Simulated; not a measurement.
# FeBr2, PBE: a self-consistent calculation at fixed positions

Program: an electronic-structure code (development build), plane waves with its own PAW datasets. The cell is a known structure type with other elements put in, at an estimated volume. It was generated, and needn't be a real material.

## Input

Lengths are in Å, energies in eV and positions fractional. Keys for the starting density, mixing and convergence are left out.

```yaml
crystal:
  lattice:
    - [3.72841991, 0.0, 0.0]
    - [-1.86420996, 3.2289102, 0.0]
    - [0.0, -2.15260308, 6.20868145]
  atoms:
    - { symbol: Fe, position: [0.0, 0.0, 0.0], spin: 4, spin_axis: [1.0, 0.0, 0.0] }
    - { symbol: Br, position: [0.2551, 0.5102, 0.7653] }
    - { symbol: Br, position: [0.7449, 0.4898, 0.2347] }
kpoints:
  mp_grid: { grid: [6, 6, 3], shift: [0.0, 0.5, 0.0] }
magnetization:
  noncollinear: true
  spin_orbit: false
  spin_spiral: { q: [0.0, 0.0, 0.5] }
scf:
  occupations: { method: fermi_dirac }
hamiltonian:
  pseudopotentials: { kind: paw }
  xc: pbe
basis:
  ecutwfc: 420
```

## Result

- Free energy: -10048.1482 eV per cell, -3349.3827 eV per atom (its zero depends on the PAW datasets)
- Energy extrapolated to zero smearing: -10048.1040 eV per cell
- Valence electrons: 30
- k-points at the start of the run: 33
- Spin: spinor wavefunctions

Electrons near each atom are the smooth valence density's integral over a sphere (radii in Å: Fe 1.40, Br 1.40). The spheres may overlap, only waves up to 11 Å⁻¹ are summed, and the values aren't ionic charges. The spin moments are the program's own, under a smooth weight round each atom that overlaps its neighbours', so an atom can show some of a neighbour's spin and they needn't add up to the total. Each is in the spiral's frame at its atom.

| Atom | Electrons | Spin moment (x, y, z), μB |
|---|---|---|
| Fe 1 | 15.14 | 3.30, 0.00, 0.00 |
| Br 2 | 6.13 | 0.12, 0.11, 0.00 |
| Br 3 | 6.13 | 0.12, -0.11, 0.00 |

Long-wave Fourier components of the smooth valence density, as the integral over the cell of the density times exp(-iG·r), in electrons:

| h k l | d, Å | Re | Im |
|---|---|---|---|
| 0 0 1 | 6.209 | 15.6 | 0.00 |
| 1 0 0 | 3.182 | 11.5 | 0.00 |
| 1 -1 0 | 3.182 | 11.5 | 0.00 |
| 0 1 -1 | 3.182 | 11.5 | 0.00 |
| 0 0 2 | 3.104 | 5.62 | 0.00 |
| 1 0 -1 | 3.051 | 5.54 | 0.00 |
| 0 1 0 | 3.051 | 5.55 | 0.00 |
| 1 -1 1 | 3.051 | 5.54 | 0.00 |
| 0 1 -2 | 2.653 | 14.8 | 0.00 |
| 1 0 1 | 2.653 | 14.8 | 0.00 |
| 1 -1 -1 | 2.653 | 14.8 | 0.00 |
| 0 1 1 | 2.440 | 9.33 | 0.00 |
| 1 0 -2 | 2.440 | 9.33 | 0.00 |
| 1 -1 2 | 2.440 | 9.33 | 0.00 |

This state isn't known to be the ground state.
